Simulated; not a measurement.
# Ni4CeCd, PBE +U: a self-consistent calculation at fixed positions

Program: an electronic-structure code (development build), plane waves with its own PAW datasets. The cell matches entry 7222711 of the Crystallography Open Database, at 1.011 times its volume per atom.

## Input

Lengths are in Å, energies in eV and positions fractional. Keys for the starting density, mixing and convergence are left out.

```yaml
crystal:
  lattice:
    - [0.0, 3.54773162, 3.54773162]
    - [3.54773162, 0.0, 3.54773162]
    - [3.54773162, 3.54773162, 0.0]
  atoms:
    - { symbol: Ni, position: [0.62567, 0.62567, 0.62567], spin: 2.0 }
    - { symbol: Ni, position: [0.12299, 0.62567, 0.62567], spin: 2.0 }
    - { symbol: Ni, position: [0.62567, 0.62567, 0.12299], spin: 2.0 }
    - { symbol: Ni, position: [0.62567, 0.12299, 0.62567], spin: 2.0 }
    - { symbol: Ce, position: [0.25, 0.25, 0.25], spin: 1.0 }
    - { symbol: Cd, position: [0.0, 0.0, 0.0] }
kpoints:
  mp_grid: { grid: [5, 5, 5], shift: [0.0, 0.0, 0.0] }
magnetization:
  spin_polarized: true
scf:
  occupations: { method: fermi_dirac }
hamiltonian:
  pseudopotentials: { kind: paw }
  xc: pbe
  hubbard:
    projectors: all-electron-ortho-atomic
    sites:
      - { species: Ce, l: f, u_eff: 6.5 }
      - { species: Ni, l: d, u_eff: 1.29 }
basis:
  ecutwfc: 420
```

## Result

- Free energy: -38187.1444 eV per cell, -6364.5241 eV per atom (its zero depends on the PAW datasets)
- Energy extrapolated to zero smearing: -38187.0713 eV per cell
- Valence electrons: 104
- k-points at the start of the run: 10
- Spin: collinear
- Total spin moment of the cell: about 0.8 μB

Electrons near each atom are the smooth valence density's integral over a sphere (radii in Å: Ni 1.38, Ce 1.40, Cd 1.40). The spheres may overlap, only waves up to 11 Å⁻¹ are summed, and the values aren't ionic charges. The spin moments are the program's own, from other spheres that don't overlap.

| Atom | Electrons | Spin moment, μB |
|---|---|---|
| Ni 1 | 17.77 | -0.07 |
| Ni 2 | 17.77 | -0.07 |
| Ni 3 | 17.77 | -0.07 |
| Ni 4 | 17.77 | -0.07 |
| Ce 5 | 9.39 | 0.99 |
| Cd 6 | 18.76 | 0.01 |

Long-wave Fourier components of the smooth valence density, as the integral over the cell of the density times exp(-iG·r), in electrons:

| h k l | d, Å | Re | Im |
|---|---|---|---|
| 0 0 1 | 4.097 | -5.59 | 15.1 |
| 0 1 0 | 4.097 | -5.59 | 15.1 |
| 1 0 0 | 4.097 | -5.59 | 15.1 |
| 1 1 1 | 4.097 | -5.59 | -15.1 |
| 0 1 1 | 3.548 | 8.49 | 0.00 |
| 1 0 1 | 3.548 | 8.49 | 0.00 |
| 1 1 0 | 3.548 | 8.49 | 0.00 |
| 0 1 -1 | 2.509 | 14.9 | 0.00 |
| 1 0 -1 | 2.509 | 14.9 | 0.00 |
| 1 1 2 | 2.509 | 14.9 | 0.00 |
| 1 2 1 | 2.509 | 14.9 | 0.00 |
| 1 -1 0 | 2.509 | 14.9 | 0.00 |
| 2 1 1 | 2.509 | 14.9 | 0.00 |
| 0 1 2 | 2.139 | 25.7 | 17.6 |

This state isn't known to be the ground state. An open f shell has many self-consistent states, and a run often ends in a higher one.
